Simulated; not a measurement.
# PtI2, a composed functional: a self-consistent calculation at fixed positions

Program: an electronic-structure code (development build), plane waves with its own PAW datasets. The cell is a known structure type with other elements put in, then strained and with its atoms displaced. It was generated, and needn't be a real material.

## Input

Lengths are in Å, energies in eV and positions fractional. Keys for the starting density, mixing and convergence are left out.

```yaml
crystal:
  lattice:
    - [4.079275, 0.020139, 0.042855]
    - [-2.022196, 3.509731, -0.008703]
    - [0.070669, 0.02423, 6.782081]
  atoms:
    - { symbol: Pt, position: [0.00848, 0.020959, 0.008872] }
    - { symbol: I, position: [0.64695, 0.339283, 0.244666] }
    - { symbol: I, position: [0.315209, 0.660983, 0.756553] }
kpoints:
  mp_grid: { grid: [5, 5, 3], shift: [0.0, 0.0, 0.0] }
magnetization:
  spin_polarized: false
scf:
  occupations: { method: cold, width: 0.0256 }
  lower_state_search: "off"
hamiltonian:
  pseudopotentials: { kind: paw }
  xc: { exchange: { pbe: 0.32, b88: 0.68 }, correlation: pbe }
basis:
  ecutwfc: 420
```

## Result

- Free energy: -27605.6817 eV per cell, -9201.8939 eV per atom (its zero depends on the PAW datasets)
- Energy extrapolated to zero smearing: -27605.6814 eV per cell
- Valence electrons: 52
- k-points at the start of the run: 38
- Spin: not polarised

Electrons near each atom are the smooth valence density's integral over a sphere (radii in Å: Pt 1.40, I 1.40). The spheres may overlap, only waves up to 11 Å⁻¹ are summed, and the values aren't ionic charges.

| Atom | Electrons |
|---|---|
| Pt 1 | 16.78 |
| I 2 | 15.01 |
| I 3 | 15.00 |

Long-wave Fourier components of the smooth valence density, as its integral over the cell times exp(-iG·r), in electrons:

| h k l | d, Å | Re | Im |
|---|---|---|---|
| 0 0 1 | 6.781 | 17.3 | -0.89 |
| 1 0 0 | 3.544 | 0.93 | -2.02 |
| 0 1 0 | 3.520 | 0.13 | -1.61 |
| 1 -1 0 | 3.514 | 1.82 | -0.29 |
| 0 0 2 | 3.390 | -10.1 | -1.18 |
| 1 0 1 | 3.169 | 28.9 | 0.78 |
| 1 -1 1 | 3.139 | -7.45 | -1.93 |
| 0 1 1 | 3.133 | -7.01 | -2.03 |
| 0 1 -1 | 3.115 | 28.4 | -0.79 |
| 1 0 -1 | 3.113 | -6.96 | -2.22 |
| 1 -1 -1 | 3.102 | 28.9 | 3.71 |
| 1 0 2 | 2.477 | 18.1 | -0.44 |
| 1 -1 2 | 2.458 | 15.2 | 0.43 |
| 0 1 2 | 2.450 | 16.1 | -2.17 |

This state isn't known to be the ground state.
